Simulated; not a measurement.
# Si2, a composed functional: a self-consistent calculation at fixed positions

Program: an electronic-structure code (development build), plane waves with its own PAW datasets. The system is an isolated atom, molecule or cluster in a periodic box.

## Input

Lengths are in Å, energies in eV and positions fractional. Keys for the starting density, mixing and convergence are left out.

```yaml
crystal:
  lattice:
    - [13.274729, 0.0, 0.0]
    - [0.0, 9.765043, 0.0]
    - [0.0, 0.0, 12.185615]
  atoms:
    - { symbol: Si, position: [0.415627, 0.487405, 0.468764] }
    - { symbol: Si, position: [0.567906, 0.591555, 0.601911] }
kpoints:
  mp_grid: { grid: [1, 1, 1], shift: [0.0, 0.0, 0.0] }
magnetization:
  spin_polarized: false
scf:
  occupations: { method: fermi_dirac }
  lower_state_search: "off"
hamiltonian:
  pseudopotentials: { kind: paw }
  xc: { exchange: slater, correlation: vwn5 }
basis:
  ecutwfc: 420
```

## Result

- Free energy: -1209.9181 eV per cell, -604.9590 eV per atom (its zero depends on the PAW datasets)
- Energy extrapolated to zero smearing: -1209.7645 eV per cell
- Valence electrons: 8
- k-points at the start of the run: 1
- Spin: not polarised

Electrons near each atom are the smooth valence density's integral over a sphere (radii in Å: Si 1.40). The spheres may overlap, only waves up to 11 Å⁻¹ are summed, and the values aren't ionic charges.

| Atom | Electrons |
|---|---|
| Si 1 | 2.61 |
| Si 2 | 2.61 |

Long-wave Fourier components of the smooth valence density, as its integral over the cell times exp(-iG·r), in electrons:

| h k l | d, Å | Re | Im |
|---|---|---|---|
| 1 0 0 | 13.275 | -6.58 | -0.34 |
| 0 0 1 | 12.186 | -6.53 | 1.48 |
| 0 1 0 | 9.765 | -6.43 | 1.63 |
| 1 0 1 | 8.977 | 4.18 | -0.72 |
| 1 0 -1 | 8.977 | 6.58 | 1.85 |
| 1 1 0 | 7.866 | 4.40 | -0.88 |
| 1 -1 0 | 7.866 | 6.18 | 1.91 |
| 0 1 1 | 7.620 | 4.20 | -2.13 |
| 0 1 -1 | 7.620 | 6.43 | -0.17 |
| 2 0 0 | 6.637 | 3.42 | 0.35 |
| 1 1 1 | 6.609 | -1.86 | 0.83 |
| 1 1 -1 | 6.609 | -5.56 | -0.14 |
| 1 -1 1 | 6.609 | -5.03 | -0.39 |
| 1 -1 -1 | 6.609 | -5.03 | -2.89 |

This state isn't known to be the ground state.
